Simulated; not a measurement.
# MgPbLi2, r2SCAN: a self-consistent calculation at fixed positions

Program: an electronic-structure code (development build), plane waves with its own PAW datasets. The cell is strained, with displaced atoms. It was generated, and needn't be a real material.

## Input

Lengths are in Å, energies in eV and positions fractional. Keys for the starting density, mixing and convergence are left out.

```yaml
crystal:
  lattice:
    - [0.041323, 3.482726, 3.500583]
    - [3.426201, 0.010375, 3.531532]
    - [3.386628, 3.474101, 0.049948]
  atoms:
    - { symbol: Mg, position: [0.964265, 0.940777, 0.068607] }
    - { symbol: Pb, position: [0.518707, 0.463959, 0.496924] }
    - { symbol: Li, position: [0.260685, 0.301984, 0.190103] }
    - { symbol: Li, position: [0.722342, 0.753916, 0.787465] }
kpoints:
  mp_grid: { grid: [5, 5, 5], shift: [0.5, 0.5, 0.0] }
magnetization:
  spin_polarized: false
scf:
  occupations: { method: gaussian, width: 0.023 }
  lower_state_search: "off"
hamiltonian:
  pseudopotentials: { kind: paw }
  xc: r2scan
basis:
  ecutwfc: 500
```

## Result

- Free energy: -14258.4337 eV per cell, -3564.6084 eV per atom (its zero depends on the PAW datasets)
- Energy extrapolated to zero smearing: -14258.4335 eV per cell
- Valence electrons: 30
- k-points at the start of the run: 63
- Spin: not polarised

Electrons near each atom are the smooth valence density's integral over a sphere (radii in Å: Mg 1.40, Pb 1.40, Li 1.40). The spheres may overlap, only waves up to 11 Å⁻¹ are summed, and the values aren't ionic charges.

| Atom | Electrons |
|---|---|
| Mg 1 | 8.78 |
| Pb 2 | 12.13 |
| Li 3 | 2.71 |
| Li 4 | 2.68 |

Long-wave Fourier components of the smooth valence density, as the integral over the cell of the density times exp(-iG·r), in electrons:

| h k l | d, Å | Re | Im |
|---|---|---|---|
| 1 1 1 | 4.022 | -1.99 | 0.09 |
| 0 1 0 | 4.006 | -2.74 | 0.84 |
| 1 0 0 | 3.957 | -2.38 | 2.86 |
| 0 0 1 | 3.945 | -1.13 | -3.40 |
| 1 1 0 | 3.490 | 11.0 | 5.66 |
| 1 0 1 | 3.473 | 12.1 | -2.89 |
| 0 1 1 | 3.385 | 11.7 | 2.03 |
| 2 1 1 | 2.469 | 15.1 | 2.53 |
| 1 2 1 | 2.459 | 14.1 | 4.57 |
| 0 1 -1 | 2.455 | 12.9 | 5.11 |
| 1 1 2 | 2.425 | 14.8 | -0.80 |
| 1 -1 0 | 2.424 | 14.9 | -2.13 |
| 1 0 -1 | 2.402 | 13.5 | 3.09 |
| 2 2 1 | 2.115 | -0.90 | 3.12 |

This state isn't known to be the ground state.
